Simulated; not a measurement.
# Ta2Se6Fe2, r2SCAN: a self-consistent calculation at fixed positions

Program: an electronic-structure code (development build), plane waves with its own PAW datasets. The cell is a known structure type with other elements put in, at an estimated volume. It was generated, and needn't be a real material.

## Input

Lengths are in Å, energies in eV and positions fractional. Keys for the starting density, mixing and convergence are left out.

```yaml
crystal:
  lattice:
    - [7.04774, 0.0, 0.0]
    - [0.0, 3.449177, 0.0]
    - [-3.112262, 0.0, 8.957338]
  atoms:
    - { symbol: Ta, position: [0.3339, 0.3443, 0.30055] }
    - { symbol: Ta, position: [0.6661, 0.8443, 0.69945] }
    - { symbol: Se, position: [0.9392, 0.362, 0.1864] }
    - { symbol: Se, position: [0.0608, 0.862, 0.8136] }
    - { symbol: Se, position: [0.4835, 0.863, 0.1588] }
    - { symbol: Se, position: [0.5165, 0.363, 0.8412] }
    - { symbol: Se, position: [0.7177, 0.367, 0.497] }
    - { symbol: Se, position: [0.2823, 0.867, 0.503] }
    - { symbol: Fe, position: [0.1151, 0.863, 0.0891] }
    - { symbol: Fe, position: [0.8849, 0.363, 0.9109] }
kpoints:
  mp_grid: { grid: [3, 5, 2], shift: [0.5, 0.0, 0.5] }
magnetization:
  spin_polarized: false
scf:
  occupations: { method: fermi_dirac }
  lower_state_search: "off"
hamiltonian:
  pseudopotentials: { kind: paw }
  xc: r2scan
basis:
  ecutwfc: 500
```

## Result

- Free energy: -61733.8639 eV per cell, -6173.3864 eV per atom (its zero depends on the PAW datasets)
- Energy extrapolated to zero smearing: -61733.7564 eV per cell
- Valence electrons: 154
- k-points at the start of the run: 9
- Spin: not polarised

Electrons near each atom are the smooth valence density's integral over a sphere (radii in Å: Ta 1.40, Se 1.40, Fe 1.40). The spheres may overlap, only waves up to 11 Å⁻¹ are summed, and the values aren't ionic charges.

| Atom | Electrons |
|---|---|
| Ta 1 | 11.13 |
| Ta 2 | 11.13 |
| Se 3 | 15.08 |
| Se 4 | 15.08 |
| Se 5 | 15.11 |
| Se 6 | 15.11 |
| Se 7 | 15.08 |
| Se 8 | 15.08 |
| Fe 9 | 15.87 |
| Fe 10 | 15.87 |

Long-wave Fourier components of the smooth valence density, as its integral over the cell times exp(-iG·r), in electrons:

| h k l | d, Å | Re | Im |
|---|---|---|---|
| 0 0 1 | 8.957 | 16.4 | 0.00 |
| 1 0 0 | 6.657 | 3.18 | 0.00 |
| 1 0 -1 | 6.452 | 43.1 | 0.00 |
| 1 0 1 | 4.661 | 3.05 | 0.00 |
| 0 0 2 | 4.479 | -5.77 | 0.00 |
| 1 0 -2 | 4.454 | 8.01 | 0.00 |
| 2 0 -1 | 3.520 | 27.6 | 0.00 |
| 2 0 0 | 3.329 | 13.9 | 0.00 |
| 1 0 2 | 3.254 | -0.40 | 0.00 |
| 2 0 -2 | 3.226 | -22.0 | 0.00 |
| 0 1 1 | 3.219 | -3.26 | 0.53 |
| 0 1 -1 | 3.219 | 3.26 | -0.53 |
| 1 0 -3 | 3.136 | 10.2 | 0.00 |
| 1 1 0 | 3.062 | 26.1 | -24.9 |

This state isn't known to be the ground state.
